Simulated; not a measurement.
# Cs2Y2Zn2Te6, a composed functional: a self-consistent calculation at fixed positions

Program: an electronic-structure code (development build), plane waves with its own PAW datasets. The cell matches entry 4312038 of the Crystallography Open Database, at 0.982 times its volume per atom.

## Input

Lengths are in Å, energies in eV and positions fractional. Keys for the starting density, mixing and convergence are left out.

```yaml
crystal:
  lattice:
    - [4.359207, 0.0, 0.0]
    - [2.179603, -8.303949, 0.0]
    - [0.0, 0.0, -11.538223]
  atoms:
    - { symbol: Cs, position: [0.74432, 0.51136, 0.75] }
    - { symbol: Cs, position: [0.25568, 0.48864, 0.25] }
    - { symbol: "Y", position: [0.0, 0.0, 0.0] }
    - { symbol: "Y", position: [0.0, 0.0, 0.5] }
    - { symbol: Zn, position: [0.46003, 0.07994, 0.75] }
    - { symbol: Zn, position: [0.53997, 0.92006, 0.25] }
    - { symbol: Te, position: [0.37728, 0.24544, 0.94361] }
    - { symbol: Te, position: [0.62272, 0.75456, 0.44361] }
    - { symbol: Te, position: [0.62272, 0.75456, 0.05639] }
    - { symbol: Te, position: [0.37728, 0.24544, 0.55639] }
    - { symbol: Te, position: [0.0588, 0.8824, 0.75] }
    - { symbol: Te, position: [0.9412, 0.1176, 0.25] }
kpoints:
  mp_grid: { grid: [4, 2, 2], shift: [0.5, 0.5, 0.0] }
magnetization:
  spin_polarized: false
scf:
  occupations: { method: fermi_dirac }
  lower_state_search: "off"
hamiltonian:
  pseudopotentials: { kind: paw }
  xc: { exchange: { slater: 0.28, rpw86: 0.72 }, correlation: pbe }
basis:
  ecutwfc: 420
```

## Result

- Free energy: -67342.6195 eV per cell, -5611.8850 eV per atom (its zero depends on the PAW datasets)
- Energy extrapolated to zero smearing: -67342.6194 eV per cell
- Valence electrons: 160
- k-points at the start of the run: 8
- Spin: not polarised

Electrons near each atom are the smooth valence density's integral over a sphere (radii in Å: Cs 1.40, Y 1.40, Zn 1.40, Te 1.40). The spheres may overlap, only waves up to 11 Å⁻¹ are summed, and the values aren't ionic charges.

| Atom | Electrons |
|---|---|
| Cs 1 | 6.66 |
| Cs 2 | 6.66 |
| Y 3 | 8.83 |
| Y 4 | 8.83 |
| Zn 5 | 11.27 |
| Zn 6 | 11.27 |
| Te 7 | 14.21 |
| Te 8 | 14.21 |
| Te 9 | 14.21 |
| Te 10 | 14.21 |
| Te 11 | 14.22 |
| Te 12 | 14.22 |

Long-wave Fourier components of the smooth valence density, as its integral over the cell times exp(-iG·r), in electrons:

| h k l | d, Å | Re | Im |
|---|---|---|---|
| 0 1 0 | 8.304 | 47.6 | 0.00 |
| 0 1 1 | 6.740 | 10.2 | 0.00 |
| 0 1 -1 | 6.740 | -10.2 | 0.00 |
| 0 0 2 | 5.769 | -2.69 | 0.00 |
| 0 1 2 | 4.738 | -9.02 | 0.00 |
| 0 1 -2 | 4.738 | -9.02 | 0.00 |
| 1 0 0 | 4.216 | -17.1 | 0.00 |
| 1 1 0 | 4.216 | -17.1 | 0.00 |
| 0 2 0 | 4.152 | -11.3 | 0.00 |
| 1 0 1 | 3.960 | 15.1 | 0.00 |
| 1 0 -1 | 3.960 | -15.1 | 0.00 |
| 1 1 1 | 3.960 | -15.1 | 0.00 |
| 1 1 -1 | 3.960 | 15.1 | 0.00 |
| 0 2 1 | 3.907 | -4.62 | 0.00 |

This state isn't known to be the ground state.
